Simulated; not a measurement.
# ThCl6Cs2, a composed functional: a self-consistent calculation at fixed positions

Program: an electronic-structure code (development build), plane waves with its own PAW datasets. The cell matches entry 2310668 of the Crystallography Open Database, at 1.037 times its volume per atom.

## Input

Lengths are in Å, energies in eV and positions fractional. Keys for the starting density, mixing and convergence are left out.

```yaml
crystal:
  lattice:
    - [7.705814, 0.0, 0.0]
    - [-3.852907, 6.673433, 0.0]
    - [0.0, 0.0, 6.11081]
  atoms:
    - { symbol: Th, position: [0.0, 0.0, 0.0] }
    - { symbol: Cl, position: [0.178, 0.822, 0.256] }
    - { symbol: Cl, position: [0.178, 0.356, 0.256] }
    - { symbol: Cl, position: [0.644, 0.822, 0.256] }
    - { symbol: Cl, position: [0.822, 0.178, 0.744] }
    - { symbol: Cl, position: [0.356, 0.178, 0.744] }
    - { symbol: Cl, position: [0.822, 0.644, 0.744] }
    - { symbol: Cs, position: [0.3333, 0.6667, 0.75] }
    - { symbol: Cs, position: [0.6667, 0.3333, 0.25] }
kpoints:
  mp_grid: { grid: [2, 2, 2], shift: [0, 0, 0] }
magnetization:
  spin_polarized: false
scf:
  occupations: { method: fermi_dirac, width: 0.0777 }
hamiltonian:
  pseudopotentials: { kind: paw }
  xc:
    exchange: pbe
    correlation: pbe
    exx: [{ coeff: 0.182, omega: 0.974 }, { coeff: 0.038 }]
basis:
  ecutwfc: 420
```

## Result

The hybrid ran on the mesh above. Its free energy and density were then corrected to a 3×3×3 mesh, by adding the change that a PBE run showed between the two meshes.

- Free energy: -31080.3143 eV per cell, -3453.3683 eV per atom (its zero depends on the PAW datasets)
- Valence electrons: 72
- k-points at the start of the run: 6
- Spin: not polarised

Electrons near each atom are the smooth valence density's integral over a sphere (radii in Å: Th 1.40, Cl 1.28, Cs 1.40). The spheres may overlap, only waves up to 11 Å⁻¹ are summed, and the values aren't ionic charges.

| Atom | Electrons |
|---|---|
| Th 1 | 8.30 |
| Cl 2 | 6.20 |
| Cl 3 | 6.20 |
| Cl 4 | 6.20 |
| Cl 5 | 6.20 |
| Cl 6 | 6.20 |
| Cl 7 | 6.20 |
| Cs 8 | 6.68 |
| Cs 9 | 6.68 |

Long-wave Fourier components of the smooth valence density, as its integral over the cell times exp(-iG·r), in electrons:

| h k l | d, Å | Re | Im |
|---|---|---|---|
| 0 1 0 | 6.673 | 5.24 | 0.00 |
| 1 0 0 | 6.673 | 5.24 | 0.00 |
| 1 -1 0 | 6.673 | 5.23 | 0.00 |
| 0 0 1 | 6.111 | 7.17 | 0.00 |
| 0 1 1 | 4.507 | 8.00 | 0.00 |
| 0 1 -1 | 4.507 | 5.05 | 0.00 |
| 1 0 1 | 4.507 | 5.05 | 0.00 |
| 1 0 -1 | 4.507 | 8.00 | 0.00 |
| 1 -1 1 | 4.507 | 8.00 | 0.00 |
| 1 -1 -1 | 4.507 | 5.04 | 0.00 |
| 1 1 0 | 3.853 | 5.48 | 0.00 |
| 1 -2 0 | 3.853 | 5.48 | 0.00 |
| 2 -1 0 | 3.853 | 5.48 | 0.00 |
| 0 2 0 | 3.337 | -11.1 | 0.00 |

This state isn't known to be the ground state.
